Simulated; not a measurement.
# Cu2CaOsO6, r2SCAN0: a self-consistent calculation at fixed positions

Program: an electronic-structure code (development build), plane waves with its own PAW datasets. The cell is a known structure type with other elements put in, at an estimated volume. It was generated, and needn't be a real material.

## Input

Lengths are in Å, energies in eV and positions fractional. Keys for the starting density, mixing and convergence are left out.

```yaml
crystal:
  lattice:
    - [0.0, 3.671134, 3.671134]
    - [3.671134, 0.0, 3.671134]
    - [3.671134, 3.671134, 0.0]
  atoms:
    - { symbol: Cu, position: [0.25, 0.25, 0.25] }
    - { symbol: Cu, position: [0.75, 0.75, 0.75] }
    - { symbol: Ca, position: [0.5, 0.5, 0.5] }
    - { symbol: Os, position: [0.0, 0.0, 0.0] }
    - { symbol: O, position: [0.767, 0.233, 0.233] }
    - { symbol: O, position: [0.233, 0.767, 0.233] }
    - { symbol: O, position: [0.233, 0.767, 0.767] }
    - { symbol: O, position: [0.767, 0.233, 0.767] }
    - { symbol: O, position: [0.233, 0.233, 0.767] }
    - { symbol: O, position: [0.767, 0.767, 0.233] }
kpoints:
  mp_grid: { grid: [3, 3, 3], shift: [0, 0, 0] }
magnetization:
  spin_polarized: false
scf:
  occupations: { method: gaussian, width: 0.034 }
hamiltonian:
  pseudopotentials: { kind: paw }
  xc: r2scan0
basis:
  ecutwfc: 500
```

## Result

The hybrid ran on the mesh above. Its free energy and density were then corrected to a 4×4×4 mesh, by adding the change that an r2SCAN run showed between the two meshes.

- Free energy: -29869.6484 eV per cell, -2986.9648 eV per atom (its zero depends on the PAW datasets)
- Valence electrons: 100
- k-points at the start of the run: 4
- Spin: not polarised

Electrons near each atom are the smooth valence density's integral over a sphere (radii in Å: Cu 1.40, Ca 1.40, Os 1.40, O 0.95). The spheres may overlap, only waves up to 11 Å⁻¹ are summed, and the values aren't ionic charges.

| Atom | Electrons |
|---|---|
| Cu 1 | 18.02 |
| Cu 2 | 18.02 |
| Ca 3 | 10.20 |
| Os 4 | 18.75 |
| O 5 | 6.02 |
| O 6 | 6.02 |
| O 7 | 6.02 |
| O 8 | 6.02 |
| O 9 | 6.02 |
| O 10 | 6.02 |

Long-wave Fourier components of the smooth valence density, as its integral over the cell times exp(-iG·r), in electrons:

| h k l | d, Å | Re | Im |
|---|---|---|---|
| 1 1 1 | 4.239 | 7.34 | 0.00 |
| 0 0 1 | 4.239 | 7.34 | 0.00 |
| 0 1 0 | 4.239 | 7.34 | 0.00 |
| 1 0 0 | 4.239 | 7.34 | 0.00 |
| 0 1 1 | 3.671 | -4.24 | 0.00 |
| 1 0 1 | 3.671 | -4.24 | 0.00 |
| 1 1 0 | 3.671 | -4.24 | 0.00 |
| 1 2 1 | 2.596 | 32.0 | 0.00 |
| 2 1 1 | 2.596 | 32.0 | 0.00 |
| 0 1 -1 | 2.596 | 32.0 | 0.00 |
| 1 0 -1 | 2.596 | 32.0 | 0.00 |
| 1 1 2 | 2.596 | 32.0 | 0.00 |
| 1 -1 0 | 2.596 | 32.0 | 0.00 |
| 2 2 1 | 2.214 | 1.02 | 0.00 |

This state isn't known to be the ground state.
